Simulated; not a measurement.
# V2O2Cl2, HSE06: a self-consistent calculation at fixed positions

Program: an electronic-structure code (development build), plane waves with its own PAW datasets. The cell is a known structure type with other elements put in, then strained and with its atoms displaced. It was generated, and needn't be a real material.

## Input

Lengths are in Å, energies in eV and positions fractional. Keys for the starting density, mixing and convergence are left out.

```yaml
crystal:
  lattice:
    - [3.724906, 0.028603, -0.038247]
    - [0.02561, 3.302383, -0.026524]
    - [-0.085359, -0.066114, 8.453629]
  atoms:
    - { symbol: V, position: [0.252824, 0.246326, 0.106906], spin: 2.0 }
    - { symbol: V, position: [0.69795, 0.758636, 0.894631], spin: -2.0 }
    - { symbol: O, position: [0.212072, 0.736324, 0.966876] }
    - { symbol: O, position: [0.7551, 0.273592, 0.042164] }
    - { symbol: Cl, position: [0.241467, 0.737453, 0.323345] }
    - { symbol: Cl, position: [0.776777, 0.297267, 0.670364] }
kpoints:
  mp_grid: { grid: [5, 5, 2], shift: [0, 0, 0] }
magnetization:
  spin_polarized: true
scf:
  occupations: { method: cold, width: 0.1169 }
hamiltonian:
  pseudopotentials: { kind: paw }
  xc: hse06
basis:
  ecutwfc: 420
```

## Result

- Free energy: -9124.6898 eV per cell, -1520.7816 eV per atom (its zero depends on the PAW datasets)
- Energy extrapolated to zero smearing: -9124.6898 eV per cell
- Valence electrons: 52
- k-points at the start of the run: 26
- Spin: collinear
- Total spin moment of the cell: about 0.0 μB

Electrons near each atom are the smooth valence density's integral over a sphere (radii in Å: V 1.40, O 0.95, Cl 1.28). The spheres may overlap, only waves up to 11 Å⁻¹ are summed, and the values aren't ionic charges. The spin moments are the program's own, from other spheres that don't overlap.

| Atom | Electrons | Spin moment, μB |
|---|---|---|
| V 1 | 12.58 | 1.49 |
| V 2 | 12.41 | -1.50 |
| O 3 | 5.85 | 0.01 |
| O 4 | 5.84 | 0.00 |
| Cl 5 | 6.25 | 0.00 |
| Cl 6 | 6.22 | 0.01 |

Long-wave Fourier components of the smooth valence density, as its integral over the cell times exp(-iG·r), in electrons:

| h k l | d, Å | Re | Im |
|---|---|---|---|
| 0 0 1 | 8.451 | 24.2 | -0.54 |
| 0 0 2 | 4.226 | 8.30 | -0.83 |
| 1 0 0 | 3.724 | -0.82 | -0.42 |
| 1 0 -1 | 3.433 | 14.3 | 0.67 |
| 1 0 1 | 3.383 | -17.1 | -1.42 |
| 0 1 0 | 3.302 | -1.97 | 0.20 |
| 0 1 -1 | 3.092 | 6.09 | 0.63 |
| 0 1 1 | 3.059 | -5.92 | -0.25 |
| 1 0 -2 | 2.822 | 5.92 | 2.42 |
| 0 0 3 | 2.817 | 6.42 | -0.09 |
| 1 0 2 | 2.766 | -6.01 | -2.08 |
| 0 1 -2 | 2.622 | 22.4 | -0.77 |
| 0 1 2 | 2.582 | -22.2 | 1.01 |
| 1 1 0 | 2.489 | -1.62 | -2.21 |

This state isn't known to be the ground state. A hybrid can settle in a wrong state on a partly filled d or f shell, so these values are doubtful.
